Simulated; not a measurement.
# Ca2Mn2Bi4, PBE: a self-consistent calculation at fixed positions

Program: an electronic-structure code (development build), plane waves with its own PAW datasets. The cell is strained, with displaced atoms. It was generated, and needn't be a real material.

## Input

Lengths are in Å, energies in eV and positions fractional. Keys for the starting density, mixing and convergence are left out.

```yaml
crystal:
  lattice:
    - [4.515914, -0.011395, -0.016678]
    - [-0.011395, 4.473854, -0.006409]
    - [-0.041064, -0.015781, 11.0787]
  atoms:
    - { symbol: Ca, position: [0.99989, 0.481413, 0.722191] }
    - { symbol: Ca, position: [0.460493, 0.009362, 0.288901] }
    - { symbol: Mn, position: [0.009852, 0.967074, 0.995113] }
    - { symbol: Mn, position: [0.480115, 0.506904, 0.994711] }
    - { symbol: Bi, position: [0.020113, 0.024118, 0.503594] }
    - { symbol: Bi, position: [0.473512, 0.470572, 0.504443] }
    - { symbol: Bi, position: [0.995859, 0.506393, 0.153838] }
    - { symbol: Bi, position: [0.508728, 0.98869, 0.835527] }
kpoints:
  mp_grid: { grid: [4, 4, 2], shift: [0.5, 0.0, 0.5] }
magnetization:
  spin_polarized: false
scf:
  occupations: { method: fermi_dirac }
  lower_state_search: "off"
hamiltonian:
  pseudopotentials: { kind: paw }
  xc: pbe
basis:
  ecutwfc: 420
```

## Result

- Free energy: -61016.6190 eV per cell, -7627.0774 eV per atom (its zero depends on the PAW datasets)
- Energy extrapolated to zero smearing: -61016.4237 eV per cell
- Valence electrons: 110
- k-points at the start of the run: 16
- Spin: not polarised

Electrons near each atom are the smooth valence density's integral over a sphere (radii in Å: Ca 1.40, Mn 1.40, Bi 1.40). The spheres may overlap, only waves up to 11 Å⁻¹ are summed, and the values aren't ionic charges.

| Atom | Electrons |
|---|---|
| Ca 1 | 8.42 |
| Ca 2 | 8.41 |
| Mn 3 | 14.10 |
| Mn 4 | 14.09 |
| Bi 5 | 12.97 |
| Bi 6 | 12.97 |
| Bi 7 | 12.92 |
| Bi 8 | 12.93 |

Long-wave Fourier components of the smooth valence density, as its integral over the cell times exp(-iG·r), in electrons:

| h k l | d, Å | Re | Im |
|---|---|---|---|
| 0 0 1 | 11.078 | 12.1 | 2.30 |
| 0 0 2 | 5.539 | 26.1 | 0.83 |
| 1 0 0 | 4.516 | 0.39 | -6.51 |
| 0 1 0 | 4.474 | -0.19 | -0.61 |
| 1 0 -1 | 4.193 | 2.84 | 5.95 |
| 1 0 1 | 4.171 | -0.78 | -2.61 |
| 0 1 -1 | 4.152 | -1.49 | 3.53 |
| 0 1 1 | 4.144 | -1.29 | 11.3 |
| 0 0 3 | 3.693 | -7.16 | 0.93 |
| 1 0 -2 | 3.513 | 0.18 | 17.9 |
| 1 0 2 | 3.487 | 1.21 | -25.3 |
| 0 1 -2 | 3.485 | -0.30 | -21.2 |
| 0 1 2 | 3.475 | -1.57 | 21.9 |
| 1 -1 0 | 3.186 | 9.71 | -1.60 |

This state isn't known to be the ground state.
